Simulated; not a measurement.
# O6Cr2, PBE with spin-orbit coupling: a self-consistent calculation at fixed positions

Program: an electronic-structure code (development build), plane waves with its own PAW datasets. The cell is strained, with displaced atoms. It was generated, and needn't be a real material.

## Input

Lengths are in Å, energies in eV and positions fractional. Keys for the starting density, mixing and convergence are left out.

```yaml
crystal:
  lattice:
    - [2.39963473, 4.24952272, 0.01307465]
    - [2.36193638, -4.22842451, -0.01502606]
    - [0.00234014, -0.01885969, -5.74369564]
  atoms:
    - { symbol: O, position: [0.14445221, 0.46000074, 0.75105755] }
    - { symbol: O, position: [0.47006803, 0.14731947, 0.2532394] }
    - { symbol: Cr, position: [0.91006314, 0.10230899, 0.74541557], spin: 3, spin_axis: [0.00041, -0.00328, -0.99999] }
    - { symbol: Cr, position: [0.0924792, 0.90020696, 0.25225735], spin: 3, spin_axis: [0.00041, -0.00328, -0.99999] }
    - { symbol: O, position: [0.88034875, 0.88538957, 0.99336587] }
    - { symbol: O, position: [0.87822127, 0.88575878, 0.50652546] }
    - { symbol: O, position: [0.65042331, 0.20811744, 0.75095874] }
    - { symbol: O, position: [0.20890753, 0.65915256, 0.24716785] }
kpoints:
  mp_grid: { grid: [4, 4, 3], shift: [0.0, 0.5, 0.0] }
magnetization:
  noncollinear: true
  spin_orbit: true
scf:
  occupations: { method: fermi_dirac }
hamiltonian:
  pseudopotentials: { kind: paw_fr }
  xc: pbe
basis:
  ecutwfc: 420
```

## Result

- Free energy: -10155.4169 eV per cell, -1269.4271 eV per atom (its zero depends on the PAW datasets)
- Energy extrapolated to zero smearing: -10155.4152 eV per cell
- Valence electrons: 64
- k-points at the start of the run: 48
- Spin: spinor wavefunctions, with every site's spin moment under 0.01 μB

Electrons near each atom are the smooth valence density's integral over a sphere (radii in Å: O 0.95, Cr 1.40). The spheres may overlap, only waves up to 11 Å⁻¹ are summed, and the values aren't ionic charges.

| Atom | Electrons |
|---|---|
| O 1 | 5.80 |
| O 2 | 5.64 |
| Cr 3 | 17.23 |
| Cr 4 | 16.52 |
| O 5 | 5.74 |
| O 6 | 5.77 |
| O 7 | 5.65 |
| O 8 | 5.71 |

Long-wave Fourier components of the smooth valence density, as its integral over the cell times exp(-iG·r), in electrons:

| h k l | d, Å | Re | Im |
|---|---|---|---|
| 0 0 1 | 5.744 | -0.45 | 0.51 |
| 1 -1 0 | 4.239 | 3.98 | 0.25 |
| 1 0 0 | 4.167 | 22.0 | 1.19 |
| 0 1 0 | 4.136 | 21.8 | 0.61 |
| 1 -1 -1 | 3.421 | 23.7 | -0.72 |
| 1 -1 1 | 3.400 | -24.1 | 0.56 |
| 1 0 -1 | 3.377 | 16.3 | -4.13 |
| 1 0 1 | 3.369 | -16.6 | 3.76 |
| 0 1 1 | 3.363 | 16.8 | -3.21 |
| 0 1 -1 | 3.350 | -17.7 | 3.62 |
| 0 0 2 | 2.872 | -26.2 | -0.13 |
| 2 -1 0 | 2.440 | 7.87 | 13.9 |
| 1 -2 0 | 2.421 | 6.91 | -12.9 |
| 1 -1 -2 | 2.385 | 11.2 | 0.49 |

This state isn't known to be the ground state.
